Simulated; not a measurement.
# Y6Ga8Cl2, PBE: a self-consistent calculation at fixed positions

Program: an electronic-structure code (development build), plane waves with its own PAW datasets. The cell is a known structure type with other elements put in, at an estimated volume. It was generated, and needn't be a real material.

## Input

Lengths are in Å, energies in eV and positions fractional. Keys for the starting density, mixing and convergence are left out.

```yaml
crystal:
  lattice:
    - [-3.989403, 3.989403, 5.531278]
    - [3.989403, -3.989403, 5.531278]
    - [3.989403, 3.989403, -5.531278]
  atoms:
    - { symbol: "Y", position: [0.25, 0.25, 0.0] }
    - { symbol: "Y", position: [0.75, 0.75, 0.0] }
    - { symbol: "Y", position: [0.66103, 0.83897, 0.5] }
    - { symbol: "Y", position: [0.83897, 0.33897, 0.17794] }
    - { symbol: "Y", position: [0.33897, 0.16103, 0.5] }
    - { symbol: "Y", position: [0.16103, 0.66103, 0.82206] }
    - { symbol: Ga, position: [0.34241, 0.55607, 0.5] }
    - { symbol: Ga, position: [0.55607, 0.05607, 0.21366] }
    - { symbol: Ga, position: [0.05607, 0.84241, 0.5] }
    - { symbol: Ga, position: [0.84241, 0.34241, 0.78634] }
    - { symbol: Ga, position: [0.15759, 0.65759, 0.21366] }
    - { symbol: Ga, position: [0.94393, 0.15759, 0.5] }
    - { symbol: Ga, position: [0.44393, 0.94393, 0.78634] }
    - { symbol: Ga, position: [0.65759, 0.44393, 0.5] }
    - { symbol: Cl, position: [0.0, 0.0, 0.0] }
    - { symbol: Cl, position: [0.5, 0.5, 0.0] }
kpoints:
  mp_grid: { grid: [3, 3, 3], shift: [0.5, 0.5, 0.5] }
magnetization:
  spin_polarized: false
scf:
  occupations: { method: fermi_dirac, width: 0.0188 }
  lower_state_search: "off"
hamiltonian:
  pseudopotentials: { kind: paw }
  xc: pbe
basis:
  ecutwfc: 420
```

## Result

- Free energy: -55529.6381 eV per cell, -3470.6024 eV per atom (its zero depends on the PAW datasets)
- Energy extrapolated to zero smearing: -55529.6334 eV per cell
- Valence electrons: 184
- k-points at the start of the run: 6
- Spin: not polarised

Electrons near each atom are the smooth valence density's integral over a sphere (radii in Å: Y 1.40, Ga 1.40, Cl 1.28). The spheres may overlap, only waves up to 11 Å⁻¹ are summed, and the values aren't ionic charges.

| Atom | Electrons |
|---|---|
| Y 1 | 8.89 |
| Y 2 | 8.89 |
| Y 3 | 8.80 |
| Y 4 | 8.80 |
| Y 5 | 8.80 |
| Y 6 | 8.80 |
| Ga 7 | 12.16 |
| Ga 8 | 12.16 |
| Ga 9 | 12.16 |
| Ga 10 | 12.16 |
| Ga 11 | 12.16 |
| Ga 12 | 12.16 |
| Ga 13 | 12.16 |
| Ga 14 | 12.16 |
| Cl 15 | 6.28 |
| Cl 16 | 6.28 |

Long-wave Fourier components of the smooth valence density, as its integral over the cell times exp(-iG·r), in electrons:

| h k l | d, Å | Re | Im |
|---|---|---|---|
| 1 -1 0 | 5.642 | -17.1 | 0.00 |
| 0 0 1 | 5.642 | -17.1 | 0.00 |
| 1 1 -1 | 5.531 | -46.0 | 0.00 |
| 1 -1 1 | 3.989 | -8.01 | 0.00 |
| 1 -1 -1 | 3.989 | -8.01 | 0.00 |
| 0 2 -1 | 3.950 | 13.5 | 0.00 |
| 1 1 0 | 3.950 | 13.5 | 0.00 |
| 1 1 -2 | 3.950 | 13.5 | 0.00 |
| 2 0 -1 | 3.950 | 13.5 | 0.00 |
| 1 -2 1 | 3.396 | 0.67 | 0.00 |
| 0 1 -2 | 3.396 | -0.67 | 0.00 |
| 1 0 1 | 3.396 | -0.67 | 0.00 |
| 1 0 -2 | 3.396 | 0.67 | 0.00 |
| 1 -2 0 | 3.396 | -0.67 | 0.00 |

This state isn't known to be the ground state.
